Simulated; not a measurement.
# Co2MoB4, r2SCAN: a self-consistent calculation at fixed positions

Program: an electronic-structure code (development build), plane waves with its own PAW datasets. The cell is strained, with displaced atoms. It was generated, and needn't be a real material.

## Input

Lengths are in Å, energies in eV and positions fractional. Keys for the starting density, mixing and convergence are left out.

```yaml
crystal:
  lattice:
    - [-0.028606, -0.004396, 2.985277]
    - [2.980743, 0.011643, -0.029184]
    - [1.528442, 6.101832, -1.516385]
  atoms:
    - { symbol: Co, position: [0.182219, 0.846178, 0.353486] }
    - { symbol: Co, position: [0.805736, 0.181263, 0.618125] }
    - { symbol: Mo, position: [0.513731, 0.967408, 0.014819] }
    - { symbol: B, position: [0.37354, 0.61748, 0.760982] }
    - { symbol: B, position: [0.57379, 0.347862, 0.237841] }
    - { symbol: B, position: [0.987869, 0.562923, 0.890322] }
    - { symbol: B, position: [0.046699, 0.440245, 0.121176] }
kpoints:
  mp_grid: { grid: [6, 6, 3], shift: [0.0, 0.5, 0.0] }
magnetization:
  spin_polarized: false
scf:
  occupations: { method: fermi_dirac }
  lower_state_search: "off"
hamiltonian:
  pseudopotentials: { kind: paw }
  xc: r2scan
basis:
  ecutwfc: 500
```

## Result

- Free energy: -15853.9265 eV per cell, -2264.8466 eV per atom (its zero depends on the PAW datasets)
- Energy extrapolated to zero smearing: -15853.8734 eV per cell
- Valence electrons: 60
- k-points at the start of the run: 54
- Spin: not polarised

Electrons near each atom are the smooth valence density's integral over a sphere (radii in Å: Co 1.39, Mo 1.40, B 1.15). The spheres may overlap, only waves up to 11 Å⁻¹ are summed, and the values aren't ionic charges.

| Atom | Electrons |
|---|---|
| Co 1 | 17.52 |
| Co 2 | 17.06 |
| Mo 3 | 14.15 |
| B 4 | 3.54 |
| B 5 | 3.94 |
| B 6 | 4.29 |
| B 7 | 4.53 |

Long-wave Fourier components of the smooth valence density, as its integral over the cell times exp(-iG·r), in electrons:

| h k l | d, Å | Re | Im |
|---|---|---|---|
| 0 0 1 | 6.094 | -5.10 | -3.15 |
| 0 0 2 | 3.047 | 2.91 | -1.97 |
| 1 0 -1 | 2.901 | 3.85 | -1.12 |
| 0 1 1 | 2.900 | 10.3 | 0.76 |
| 1 0 0 | 2.897 | 2.51 | 0.29 |
| 0 1 0 | 2.890 | 15.2 | 0.30 |
| 0 1 2 | 2.412 | -14.2 | -1.50 |
| 1 0 -2 | 2.409 | -24.9 | 2.59 |
| 1 0 1 | 2.402 | -24.2 | -1.60 |
| 0 1 -1 | 2.394 | -15.3 | 5.66 |
| 1 -1 -1 | 2.130 | 15.2 | 1.91 |
| 1 1 0 | 2.089 | 14.7 | -0.96 |
| 0 0 3 | 2.031 | 18.2 | 3.01 |
| 1 -1 -2 | 2.015 | -19.1 | 1.31 |

This state isn't known to be the ground state.
